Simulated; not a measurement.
# Si2S2Fe2, r2SCANh: a self-consistent calculation at fixed positions

Program: an electronic-structure code (development build), plane waves with its own PAW datasets. The cell is a known structure type with other elements put in, at an estimated volume. It was generated, and needn't be a real material.

## Input

Lengths are in Å, energies in eV and positions fractional. Keys for the starting density, mixing and convergence are left out.

```yaml
crystal:
  lattice:
    - [3.38850014, 0.0, 0.0]
    - [0.0, 3.38850014, 0.0]
    - [0.0, 0.0, 7.81673806]
  atoms:
    - { symbol: Si, position: [0.0, 0.0, 0.0] }
    - { symbol: Si, position: [0.5, 0.5, 0.0] }
    - { symbol: S, position: [0.5, 0.0, 0.6219] }
    - { symbol: S, position: [0.0, 0.5, 0.3781] }
    - { symbol: Fe, position: [0.5, 0.0, 0.2574], spin: 4.0 }
    - { symbol: Fe, position: [0.0, 0.5, 0.7426], spin: 4.0 }
kpoints:
  mp_grid: { grid: [3, 3, 1], shift: [0, 0, 0] }
magnetization:
  spin_polarized: true
scf:
  occupations: { method: fermi_dirac }
hamiltonian:
  pseudopotentials: { kind: paw }
  xc: r2scanh
basis:
  ecutwfc: 500
```

## Result

The hybrid ran on the mesh above. Its free energy and density were then corrected to a 5×5×3 mesh, by adding the change that an r2SCAN run showed between the two meshes.

- Free energy: -12058.8075 eV per cell, -2009.8012 eV per atom (its zero depends on the PAW datasets)
- Valence electrons: 52
- k-points at the start of the run: 3
- Spin: collinear
- Total spin moment of the cell: about 8.1 μB

Electrons near each atom are the smooth valence density's integral over a sphere (radii in Å: Si 1.40, S 1.32, Fe 1.40). The spheres may overlap, only waves up to 11 Å⁻¹ are summed, and the values aren't ionic charges. The spin moments are the program's own, from other spheres that don't overlap.

| Atom | Electrons | Spin moment, μB |
|---|---|---|
| Si 1 | 3.76 | 0.09 |
| Si 2 | 3.76 | 0.09 |
| S 3 | 5.32 | 0.30 |
| S 4 | 5.32 | 0.30 |
| Fe 5 | 15.26 | 3.51 |
| Fe 6 | 15.26 | 3.51 |

Long-wave Fourier components of the smooth valence density, as its integral over the cell times exp(-iG·r), in electrons:

| h k l | d, Å | Re | Im |
|---|---|---|---|
| 0 0 1 | 7.817 | -2.46 | 0.00 |
| 0 0 2 | 3.908 | -21.4 | 0.00 |
| 0 1 1 | 3.109 | 0.00 | -19.1 |
| 0 1 -1 | 3.109 | 0.00 | 19.1 |
| 1 0 1 | 3.109 | 0.00 | 19.1 |
| 1 0 -1 | 3.109 | 0.00 | -19.1 |
| 0 0 3 | 2.606 | 6.73 | 0.00 |
| 0 1 2 | 2.560 | 0.00 | -2.03 |
| 0 1 -2 | 2.560 | 0.00 | 2.03 |
| 1 0 2 | 2.560 | 0.00 | 2.03 |
| 1 0 -2 | 2.560 | 0.00 | -2.03 |
| 1 1 0 | 2.396 | -21.9 | 0.00 |
| 1 -1 0 | 2.396 | -21.9 | 0.00 |
| 1 1 1 | 2.291 | 3.35 | 0.00 |

This state isn't known to be the ground state. A hybrid can settle in a wrong state on a partly filled d or f shell, so these values are doubtful.
